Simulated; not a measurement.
# MgCl2O2H4, r2SCAN: a self-consistent calculation at fixed positions

Program: an electronic-structure code (development build), plane waves with its own PAW datasets. The cell is strained, with displaced atoms. It was generated, and needn't be a real material.

## Input

Lengths are in Å, energies in eV and positions fractional. Keys for the starting density, mixing and convergence are left out.

```yaml
crystal:
  lattice:
    - [3.632704, 4.25913, -0.00956]
    - [3.582961, -4.216142, 0.148889]
    - [0.486986, 0.070101, -3.475907]
  atoms:
    - { symbol: Mg, position: [0.007031, 0.991098, 0.004958] }
    - { symbol: Cl, position: [0.236879, 0.233656, 0.440848] }
    - { symbol: Cl, position: [0.746309, 0.757193, 0.583318] }
    - { symbol: O, position: [0.227407, 0.754273, 0.006406] }
    - { symbol: O, position: [0.756342, 0.230675, 0.99588] }
    - { symbol: H, position: [0.386975, 0.76996, 0.847647] }
    - { symbol: H, position: [0.236554, 0.60099, 0.141889] }
    - { symbol: H, position: [0.612406, 0.226231, 0.136561] }
    - { symbol: H, position: [0.767473, 0.390153, 0.864843] }
kpoints:
  mp_grid: { grid: [4, 4, 5], shift: [0.5, 0.0, 0.5] }
magnetization:
  spin_polarized: false
scf:
  occupations: { method: fermi_dirac }
  lower_state_search: "off"
hamiltonian:
  pseudopotentials: { kind: paw }
  xc: r2scan
basis:
  ecutwfc: 500
```

## Result

- Free energy: -5301.9795 eV per cell, -589.1088 eV per atom (its zero depends on the PAW datasets)
- Energy extrapolated to zero smearing: -5301.9795 eV per cell
- Valence electrons: 40
- k-points at the start of the run: 40
- Spin: not polarised

Electrons near each atom are the smooth valence density's integral over a sphere (radii in Å: Mg 1.40, Cl 1.28, O 0.95, H 0.66). The spheres may overlap, only waves up to 11 Å⁻¹ are summed, and the values aren't ionic charges.

| Atom | Electrons |
|---|---|
| Mg 1 | 9.40 |
| Cl 2 | 6.32 |
| Cl 3 | 6.31 |
| O 4 | 6.06 |
| O 5 | 6.12 |
| H 6 | 0.99 |
| H 7 | 1.05 |
| H 8 | 1.27 |
| H 9 | 1.05 |

Long-wave Fourier components of the smooth valence density, as its integral over the cell times exp(-iG·r), in electrons:

| h k l | d, Å | Re | Im |
|---|---|---|---|
| 1 0 0 | 5.489 | 8.97 | -0.28 |
| 0 1 0 | 5.452 | 9.30 | 0.49 |
| 1 -1 0 | 4.235 | 5.65 | -0.56 |
| 1 1 0 | 3.583 | 10.0 | 0.37 |
| 0 0 1 | 3.483 | 11.0 | 0.30 |
| 1 0 1 | 3.109 | 3.57 | -0.40 |
| 0 1 1 | 3.027 | 3.74 | 0.33 |
| 0 1 -1 | 2.851 | 9.55 | 0.80 |
| 1 0 -1 | 2.797 | 10.4 | 0.37 |
| 2 0 0 | 2.744 | -8.53 | -2.12 |
| 1 -1 1 | 2.742 | -8.24 | -0.61 |
| 0 2 0 | 2.726 | -8.38 | -0.41 |
| 1 1 1 | 2.661 | 21.5 | 0.70 |
| 1 -1 -1 | 2.641 | -7.35 | -1.06 |

This state isn't known to be the ground state.
